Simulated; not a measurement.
# Tl6PbPd, PBE: a self-consistent calculation at fixed positions

Program: an electronic-structure code (development build), plane waves with its own PAW datasets. The cell is a known structure type with other elements put in, then strained and with its atoms displaced. It was generated, and needn't be a real material.

## Input

Lengths are in Å, energies in eV and positions fractional. Keys for the starting density, mixing and convergence are left out.

```yaml
crystal:
  lattice:
    - [6.711434, 0.002813, -0.000116]
    - [-3.353281, 5.70894, -0.013456]
    - [-3.355015, 1.887308, 6.236839]
  atoms:
    - { symbol: Tl, position: [0.228111, 0.046952, 0.761283] }
    - { symbol: Tl, position: [0.913683, 0.423962, 0.721102] }
    - { symbol: Tl, position: [0.611918, 0.772617, 0.763836] }
    - { symbol: Tl, position: [0.732483, 0.898049, 0.213152] }
    - { symbol: Tl, position: [0.10407, 0.561881, 0.28136] }
    - { symbol: Tl, position: [0.415035, 0.264398, 0.199496] }
    - { symbol: Pb, position: [0.51148, 0.500418, 0.507266] }
    - { symbol: Pd, position: [0.009088, 0.99234, 0.00224] }
kpoints:
  mp_grid: { grid: [3, 4, 3], shift: [0.5, 0.0, 0.0] }
magnetization:
  spin_polarized: false
scf:
  occupations: { method: gaussian, width: 0.0112 }
  lower_state_search: "off"
hamiltonian:
  pseudopotentials: { kind: paw }
  xc: pbe
basis:
  ecutwfc: 420
```

## Result

- Free energy: -87540.8648 eV per cell, -10942.6081 eV per atom (its zero depends on the PAW datasets)
- Energy extrapolated to zero smearing: -87540.8646 eV per cell
- Valence electrons: 110
- k-points at the start of the run: 19
- Spin: not polarised

Electrons near each atom are the smooth valence density's integral over a sphere (radii in Å: Tl 1.40, Pb 1.40, Pd 1.40). The spheres may overlap, only waves up to 11 Å⁻¹ are summed, and the values aren't ionic charges.

| Atom | Electrons |
|---|---|
| Tl 1 | 11.30 |
| Tl 2 | 11.34 |
| Tl 3 | 11.35 |
| Tl 4 | 11.33 |
| Tl 5 | 11.34 |
| Tl 6 | 11.31 |
| Pb 7 | 12.41 |
| Pd 8 | 17.55 |

Long-wave Fourier components of the smooth valence density, as its integral over the cell times exp(-iG·r), in electrons:

| h k l | d, Å | Re | Im |
|---|---|---|---|
| 0 0 1 | 6.241 | 7.91 | 1.11 |
| 1 0 0 | 5.526 | 5.00 | 0.43 |
| 1 -1 -1 | 5.523 | 7.44 | -0.64 |
| 0 1 0 | 5.469 | 4.34 | 3.09 |
| 1 0 -1 | 4.929 | 22.1 | -3.77 |
| 1 -1 0 | 4.926 | 26.6 | -0.48 |
| 0 1 1 | 4.865 | 29.2 | 3.33 |
| 1 0 1 | 3.635 | 14.5 | 1.71 |
| 1 -1 -2 | 3.635 | 23.9 | 0.81 |
| 0 1 -1 | 3.628 | 28.9 | -3.19 |
| 2 -1 -1 | 3.356 | -4.73 | -0.01 |
| 1 1 0 | 3.312 | -2.34 | -0.79 |
| 1 -2 -1 | 3.310 | 1.98 | 0.88 |
| 1 0 -2 | 3.148 | -0.92 | -4.17 |

This state isn't known to be the ground state.
